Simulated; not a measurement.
# Zr2Ga2Ni4, PBE: a self-consistent calculation at fixed positions

Program: an electronic-structure code (development build), plane waves with its own PAW datasets. The cell is strained, with displaced atoms. It was generated, and needn't be a real material.

## Input

Lengths are in Å, energies in eV and positions fractional. Keys for the starting density, mixing and convergence are left out.

```yaml
crystal:
  lattice:
    - [-3.099361, 0.01221, 3.115259]
    - [3.125819, -0.014621, 3.141717]
    - [-0.02683, 6.234224, -0.002411]
  atoms:
    - { symbol: Zr, position: [0.937389, 0.99757, 0.494743] }
    - { symbol: Zr, position: [0.508658, 0.503224, 0.967309] }
    - { symbol: Ga, position: [0.994044, 0.974868, 0.986665] }
    - { symbol: Ga, position: [0.519501, 0.511495, 0.554332] }
    - { symbol: Ni, position: [0.99869, 0.565878, 0.217689] }
    - { symbol: Ni, position: [0.511734, 0.006998, 0.748804] }
    - { symbol: Ni, position: [0.02541, 0.456882, 0.731979] }
    - { symbol: Ni, position: [0.514267, 0.967304, 0.244958] }
kpoints:
  mp_grid: { grid: [4, 4, 3], shift: [0.5, 0.5, 0.0] }
magnetization:
  spin_polarized: false
scf:
  occupations: { method: fermi_dirac }
  lower_state_search: "off"
hamiltonian:
  pseudopotentials: { kind: paw }
  xc: pbe
basis:
  ecutwfc: 420
```

## Result

- Free energy: -39295.4043 eV per cell, -4911.9255 eV per atom (its zero depends on the PAW datasets)
- Energy extrapolated to zero smearing: -39295.3154 eV per cell
- Valence electrons: 122
- k-points at the start of the run: 24
- Spin: not polarised

Electrons near each atom are the smooth valence density's integral over a sphere (radii in Å: Zr 1.40, Ga 1.40, Ni 1.38). The spheres may overlap, only waves up to 11 Å⁻¹ are summed, and the values aren't ionic charges.

| Atom | Electrons |
|---|---|
| Zr 1 | 10.23 |
| Zr 2 | 10.23 |
| Ga 3 | 12.16 |
| Ga 4 | 12.33 |
| Ni 5 | 17.63 |
| Ni 6 | 17.92 |
| Ni 7 | 17.86 |
| Ni 8 | 17.61 |

Long-wave Fourier components of the smooth valence density, as the integral over the cell of the density times exp(-iG·r), in electrons:

| h k l | d, Å | Re | Im |
|---|---|---|---|
| 0 0 1 | 6.234 | 2.33 | 6.87 |
| 0 1 0 | 4.432 | 1.42 | 7.44 |
| 1 0 0 | 4.394 | -0.67 | 5.62 |
| 0 1 -1 | 3.623 | -8.84 | 7.50 |
| 1 0 1 | 3.601 | 8.91 | -7.00 |
| 0 1 1 | 3.601 | 17.3 | -2.14 |
| 1 0 -1 | 3.582 | 4.40 | 1.34 |
| 1 1 0 | 3.128 | -24.1 | 6.04 |
| 0 0 2 | 3.117 | -25.9 | -11.2 |
| 1 -1 0 | 3.112 | -22.0 | 5.10 |
| 1 1 -1 | 2.797 | -4.55 | -1.50 |
| 1 1 1 | 2.795 | 3.61 | 5.24 |
| 1 -1 1 | 2.794 | -7.68 | -0.54 |
| 1 -1 -1 | 2.775 | 6.33 | -8.23 |

This state isn't known to be the ground state. Spin polarisation was switched off, and a magnetic state may lie much lower.
